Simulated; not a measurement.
# TiF4, r2SCAN0: a self-consistent calculation at fixed positions

Program: an electronic-structure code (development build), plane waves with its own PAW datasets. The cell is a known structure type with other elements put in, at an estimated volume. It was generated, and needn't be a real material.

## Input

Lengths are in Å, energies in eV and positions fractional. Keys for the starting density, mixing and convergence are left out.

```yaml
crystal:
  lattice:
    - [4.05559, 0.0, 0.0]
    - [0.0, 4.05559, 0.0]
    - [0.0, 0.0, 4.05559]
  atoms:
    - { symbol: Ti, position: [0.0, 0.0, 0.0], spin: 1.0 }
    - { symbol: F, position: [0.25, 0.25, 0.25] }
    - { symbol: F, position: [0.75, 0.75, 0.25] }
    - { symbol: F, position: [0.25, 0.75, 0.75] }
    - { symbol: F, position: [0.75, 0.25, 0.75] }
kpoints:
  mp_grid: { grid: [3, 3, 3], shift: [0, 0, 0] }
magnetization:
  spin_polarized: true
scf:
  occupations: { method: fermi_dirac, width: 0.0177 }
hamiltonian:
  pseudopotentials: { kind: paw }
  xc: r2scan0
basis:
  ecutwfc: 500
```

## Result

The hybrid ran on the mesh above. Its free energy and density were then corrected to a 5×5×5 mesh, by adding the change that an r2SCAN run showed between the two meshes.

- Free energy: -5746.1500 eV per cell, -1149.2300 eV per atom (its zero depends on the PAW datasets)
- Valence electrons: 40
- k-points at the start of the run: 4
- Spin: collinear, with every site's spin moment under 0.01 μB

Electrons near each atom are the smooth valence density's integral over a sphere (radii in Å: Ti 1.40, F 0.96). The spheres may overlap, only waves up to 11 Å⁻¹ are summed, and the values aren't ionic charges.

| Atom | Electrons |
|---|---|
| Ti 1 | 12.78 |
| F 2 | 6.77 |
| F 3 | 6.77 |
| F 4 | 6.77 |
| F 5 | 6.77 |

Long-wave Fourier components of the smooth valence density, as the integral over the cell of the density times exp(-iG·r), in electrons:

| h k l | d, Å | Re | Im |
|---|---|---|---|
| 0 0 1 | 4.056 | 8.43 | 0.00 |
| 0 1 0 | 4.056 | 8.43 | 0.00 |
| 1 0 0 | 4.056 | 8.43 | 0.00 |
| 0 1 1 | 2.868 | 6.78 | 0.00 |
| 0 1 -1 | 2.868 | 6.78 | 0.00 |
| 1 0 1 | 2.868 | 6.78 | 0.00 |
| 1 0 -1 | 2.868 | 6.78 | 0.00 |
| 1 1 0 | 2.868 | 6.78 | 0.00 |
| 1 -1 0 | 2.868 | 6.78 | 0.00 |
| 1 1 1 | 2.341 | 5.73 | 18.8 |
| 1 1 -1 | 2.341 | 5.73 | -18.8 |
| 1 -1 1 | 2.341 | 5.73 | -18.8 |
| 1 -1 -1 | 2.341 | 5.73 | 18.8 |
| 0 0 2 | 2.028 | -11.3 | 0.00 |

This state isn't known to be the ground state. A hybrid can settle in a wrong state on a partly filled d or f shell, so these values are doubtful.
